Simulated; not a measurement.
# La2F7, a composed functional: a self-consistent calculation at fixed positions

Program: an electronic-structure code (development build), plane waves with its own PAW datasets. The system is an isolated atom, molecule or cluster in a periodic box.

## Input

Lengths are in Å, energies in eV and positions fractional. Keys for the starting density, mixing and convergence are left out.

```yaml
crystal:
  lattice:
    - [16.001687, 0.0, 0.0]
    - [0.0, 16.001687, 0.0]
    - [0.0, 0.0, 16.001687]
  atoms:
    - { symbol: La, position: [0.468138292, 0.407979002, 0.400726881] }
    - { symbol: F, position: [0.372502171, 0.389583636, 0.5] }
    - { symbol: F, position: [0.531874457, 0.334375454, 0.5] }
    - { symbol: F, position: [0.404376628, 0.555208182, 0.5] }
    - { symbol: La, position: [0.595610622, 0.481604634, 0.599273119] }
    - { symbol: F, position: [0.627497829, 0.389583636, 0.5] }
    - { symbol: F, position: [0.5, 0.5, 0.5] }
    - { symbol: F, position: [0.5, 0.610416364, 0.5] }
    - { symbol: F, position: [0.659372286, 0.555208182, 0.5] }
kpoints:
  mp_grid: { grid: [1, 1, 1], shift: [0.0, 0.0, 0.0] }
magnetization:
  spin_polarized: true
scf:
  occupations: { method: cold, width: 0.1428 }
hamiltonian:
  pseudopotentials: { kind: paw }
  xc: { exchange: b88, correlation: pbe }
basis:
  ecutwfc: 420
```

## Result

- Free energy: -18215.8245 eV per cell, -2023.9805 eV per atom (its zero depends on the PAW datasets)
- Energy extrapolated to zero smearing: -18215.8245 eV per cell
- Valence electrons: 71
- k-points at the start of the run: 1
- Spin: collinear
- Total spin moment of the cell: about -1.0 μB

Electrons near each atom are the smooth valence density's integral over a sphere (radii in Å: La 1.40, F 0.96). The spheres may overlap, only waves up to 11 Å⁻¹ are summed, and the values aren't ionic charges. The spin moments are the program's own, from other spheres that don't overlap.

| Atom | Electrons | Spin moment, μB |
|---|---|---|
| La 1 | 8.27 | 0.01 |
| F 2 | 6.65 | -0.01 |
| F 3 | 6.71 | 0.00 |
| F 4 | 6.58 | -0.45 |
| La 5 | 8.27 | 0.01 |
| F 6 | 6.71 | 0.00 |
| F 7 | 6.80 | -0.01 |
| F 8 | 6.58 | -0.45 |
| F 9 | 6.65 | -0.01 |

Long-wave Fourier components of the smooth valence density, as its integral over the cell times exp(-iG·r), in electrons:

| h k l | d, Å | Re | Im |
|---|---|---|---|
| 0 0 1 | 16.002 | -66.4 | 0.00 |
| 0 1 0 | 16.002 | -58.6 | -12.3 |
| 1 0 0 | 16.002 | -58.6 | 6.95 |
| 0 1 1 | 11.315 | 52.3 | 10.1 |
| 0 1 -1 | 11.315 | 56.8 | 11.7 |
| 1 0 1 | 11.315 | 50.7 | -5.40 |
| 1 0 -1 | 11.315 | 58.6 | -7.01 |
| 1 1 0 | 11.315 | 48.1 | 4.12 |
| 1 -1 0 | 11.315 | 47.9 | -16.6 |
| 1 1 1 | 9.239 | -38.8 | -2.79 |
| 1 1 -1 | 9.239 | -50.7 | -4.52 |
| 1 -1 1 | 9.239 | -42.9 | 13.7 |
| 1 -1 -1 | 9.239 | -45.8 | 15.5 |
| 0 0 2 | 8.001 | 55.2 | 0.00 |

This state isn't known to be the ground state.
